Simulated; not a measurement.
# NaBiCs2Cl6, PBE: a self-consistent calculation at fixed positions

Program: an electronic-structure code (development build), plane waves with its own PAW datasets. The cell matches entry 4002957 of the Crystallography Open Database, at 0.976 times its volume per atom.

## Input

Lengths are in Å, energies in eV and positions fractional. Keys for the starting density, mixing and convergence are left out.

```yaml
crystal:
  lattice:
    - [0.0, 5.377035, 5.377035]
    - [5.377035, 0.0, 5.377035]
    - [5.377035, 5.377035, 0.0]
  atoms:
    - { symbol: Na, position: [0.0, 0.0, 0.0] }
    - { symbol: Bi, position: [0.5, 0.5, 0.5] }
    - { symbol: Cs, position: [0.25, 0.25, 0.25] }
    - { symbol: Cs, position: [0.75, 0.75, 0.75] }
    - { symbol: Cl, position: [0.7477, 0.2523, 0.2523] }
    - { symbol: Cl, position: [0.2523, 0.7477, 0.2523] }
    - { symbol: Cl, position: [0.2523, 0.7477, 0.7477] }
    - { symbol: Cl, position: [0.7477, 0.2523, 0.7477] }
    - { symbol: Cl, position: [0.2523, 0.2523, 0.7477] }
    - { symbol: Cl, position: [0.7477, 0.7477, 0.2523] }
kpoints:
  mp_grid: { grid: [3, 3, 3], shift: [0.0, 0.0, 0.0] }
magnetization:
  spin_polarized: false
scf:
  occupations: { method: cold, width: 0.1805 }
  lower_state_search: "off"
hamiltonian:
  pseudopotentials: { kind: paw }
  xc: pbe
basis:
  ecutwfc: 420
```

## Result

- Free energy: -31717.6092 eV per cell, -3171.7609 eV per atom (its zero depends on the PAW datasets)
- Energy extrapolated to zero smearing: -31717.6092 eV per cell
- Valence electrons: 84
- k-points at the start of the run: 4
- Spin: not polarised

Electrons near each atom are the smooth valence density's integral over a sphere (radii in Å: Na 1.40, Bi 1.40, Cs 1.40, Cl 1.28). The spheres may overlap, only waves up to 11 Å⁻¹ are summed, and the values aren't ionic charges.

| Atom | Electrons |
|---|---|
| Na 1 | 8.32 |
| Bi 2 | 12.62 |
| Cs 3 | 6.67 |
| Cs 4 | 6.67 |
| Cl 5 | 6.23 |
| Cl 6 | 6.23 |
| Cl 7 | 6.23 |
| Cl 8 | 6.23 |
| Cl 9 | 6.23 |
| Cl 10 | 6.23 |

Long-wave Fourier components of the smooth valence density, as its integral over the cell times exp(-iG·r), in electrons:

| h k l | d, Å | Re | Im |
|---|---|---|---|
| 0 0 1 | 6.209 | -4.79 | 0.00 |
| 0 1 0 | 6.209 | -4.79 | 0.00 |
| 1 0 0 | 6.209 | -4.79 | 0.00 |
| 1 1 1 | 6.209 | -4.79 | 0.00 |
| 0 1 1 | 5.377 | 18.8 | 0.00 |
| 1 0 1 | 5.377 | 18.8 | 0.00 |
| 1 1 0 | 5.377 | 18.8 | 0.00 |
| 0 1 -1 | 3.802 | 16.2 | 0.00 |
| 1 0 -1 | 3.802 | 16.2 | 0.00 |
| 1 1 2 | 3.802 | 16.2 | 0.00 |
| 1 2 1 | 3.802 | 16.2 | 0.00 |
| 1 -1 0 | 3.802 | 16.2 | 0.00 |
| 2 1 1 | 3.802 | 16.2 | 0.00 |
| 0 1 2 | 3.243 | -1.47 | 0.00 |

This state isn't known to be the ground state.
